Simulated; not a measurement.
# LaI2, a composed functional: a self-consistent calculation at fixed positions

Program: an electronic-structure code (development build), plane waves with its own PAW datasets. The cell matches entry 1529708 of the Crystallography Open Database, at 0.962 times its volume per atom.

## Input

Lengths are in Å, energies in eV and positions fractional. Keys for the starting density, mixing and convergence are left out.

```yaml
crystal:
  lattice:
    - [-1.93603334, 1.93603334, 6.89606981]
    - [1.93603334, -1.93603334, 6.89606981]
    - [1.93603334, 1.93603334, -6.89606981]
  atoms:
    - { symbol: La, position: [0.0, 0.0, 0.0] }
    - { symbol: I, position: [0.365, 0.365, 0.0] }
    - { symbol: I, position: [0.635, 0.635, 0.0] }
kpoints:
  mp_grid: { grid: [5, 5, 7], shift: [0.5, 0.5, 0.5] }
magnetization:
  spin_polarized: false
scf:
  occupations: { method: fermi_dirac }
  lower_state_search: "off"
hamiltonian:
  pseudopotentials: { kind: paw }
  xc: { exchange: r2scan, correlation: pbesol }
basis:
  ecutwfc: 500
```

## Result

- Free energy: -21355.4557 eV per cell, -7118.4852 eV per atom (its zero depends on the PAW datasets)
- Energy extrapolated to zero smearing: -21355.4372 eV per cell
- Valence electrons: 45
- k-points at the start of the run: 54
- Spin: not polarised

Electrons near each atom are the smooth valence density's integral over a sphere (radii in Å: La 1.40, I 1.40). The spheres may overlap, only waves up to 11 Å⁻¹ are summed, and the values aren't ionic charges.

| Atom | Electrons |
|---|---|
| La 1 | 8.22 |
| I 2 | 15.19 |
| I 3 | 15.19 |

Long-wave Fourier components of the smooth valence density, as its integral over the cell times exp(-iG·r), in electrons:

| h k l | d, Å | Re | Im |
|---|---|---|---|
| 1 1 -1 | 6.896 | 4.92 | 0.00 |
| 0 1 0 | 3.728 | -10.4 | 0.00 |
| 0 1 -1 | 3.728 | -10.4 | 0.00 |
| 1 0 0 | 3.728 | -10.4 | 0.00 |
| 1 0 -1 | 3.728 | -10.4 | 0.00 |
| 2 2 -2 | 3.448 | -16.8 | 0.00 |
| 2 1 -2 | 2.962 | 20.5 | 0.00 |
| 1 2 -2 | 2.962 | 20.5 | 0.00 |
| 1 2 -1 | 2.962 | 20.5 | 0.00 |
| 2 1 -1 | 2.962 | 20.5 | 0.00 |
| 0 0 1 | 2.738 | 21.8 | 0.00 |
| 1 -1 0 | 2.738 | 21.8 | 0.00 |
| 0 2 -1 | 2.545 | 0.64 | 0.00 |
| 1 1 0 | 2.545 | 0.64 | 0.00 |

This state isn't known to be the ground state.
